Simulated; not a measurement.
# Ru2Zn6, PBE: a self-consistent calculation at fixed positions

Program: an electronic-structure code (development build), plane waves with its own PAW datasets. The cell matches entry 7007706 of the Crystallography Open Database, at 1.037 times its volume per atom.

## Input

Lengths are in Å, energies in eV and positions fractional. Keys for the starting density, mixing and convergence are left out.

```yaml
crystal:
  lattice:
    - [0.0, 3.814475, 0.0]
    - [3.814475, 0.0, 0.0]
    - [1.907237, 1.907237, -7.869366]
  atoms:
    - { symbol: Ru, position: [0.11755, 0.11755, 0.7649] }
    - { symbol: Ru, position: [0.88245, 0.88245, 0.2351] }
    - { symbol: Zn, position: [0.5, 0.0, 0.0] }
    - { symbol: Zn, position: [0.0, 0.5, 0.0] }
    - { symbol: Zn, position: [0.75, 0.25, 0.5] }
    - { symbol: Zn, position: [0.25, 0.75, 0.5] }
    - { symbol: Zn, position: [0.62872, 0.62872, 0.74256] }
    - { symbol: Zn, position: [0.37128, 0.37128, 0.25744] }
kpoints:
  mp_grid: { grid: [5, 5, 3], shift: [0.0, 0.0, 0.0] }
magnetization:
  spin_polarized: false
scf:
  occupations: { method: fermi_dirac }
  lower_state_search: "off"
hamiltonian:
  pseudopotentials: { kind: paw }
  xc: pbe
basis:
  ecutwfc: 420
```

## Result

- Free energy: -31672.5942 eV per cell, -3959.0743 eV per atom (its zero depends on the PAW datasets)
- Energy extrapolated to zero smearing: -31672.5255 eV per cell
- Valence electrons: 104
- k-points at the start of the run: 24
- Spin: not polarised

Electrons near each atom are the smooth valence density's integral over a sphere (radii in Å: Ru 1.40, Zn 1.40). The spheres may overlap, only waves up to 11 Å⁻¹ are summed, and the values aren't ionic charges.

| Atom | Electrons |
|---|---|
| Ru 1 | 15.11 |
| Ru 2 | 15.11 |
| Zn 3 | 11.58 |
| Zn 4 | 11.58 |
| Zn 5 | 11.46 |
| Zn 6 | 11.46 |
| Zn 7 | 11.45 |
| Zn 8 | 11.45 |

Long-wave Fourier components of the smooth valence density, as the integral over the cell of the density times exp(-iG·r), in electrons:

| h k l | d, Å | Re | Im |
|---|---|---|---|
| 0 0 1 | 7.869 | 1.69 | 0.00 |
| 0 0 2 | 3.935 | -4.04 | 0.00 |
| 0 1 0 | 3.707 | 4.02 | 0.00 |
| 0 1 1 | 3.707 | 4.02 | 0.00 |
| 1 0 0 | 3.707 | 4.02 | 0.00 |
| 1 0 1 | 3.707 | 4.02 | 0.00 |
| 0 1 -1 | 3.085 | 1.01 | 0.00 |
| 1 0 -1 | 3.085 | 1.01 | 0.00 |
| 0 1 2 | 3.085 | 1.01 | 0.00 |
| 1 0 2 | 3.085 | 1.01 | 0.00 |
| 1 1 1 | 2.697 | 1.47 | 0.00 |
| 1 -1 0 | 2.697 | 1.47 | 0.00 |
| 0 0 3 | 2.623 | -2.53 | 0.00 |
| 1 1 0 | 2.551 | 0.78 | 0.00 |

This state isn't known to be the ground state.
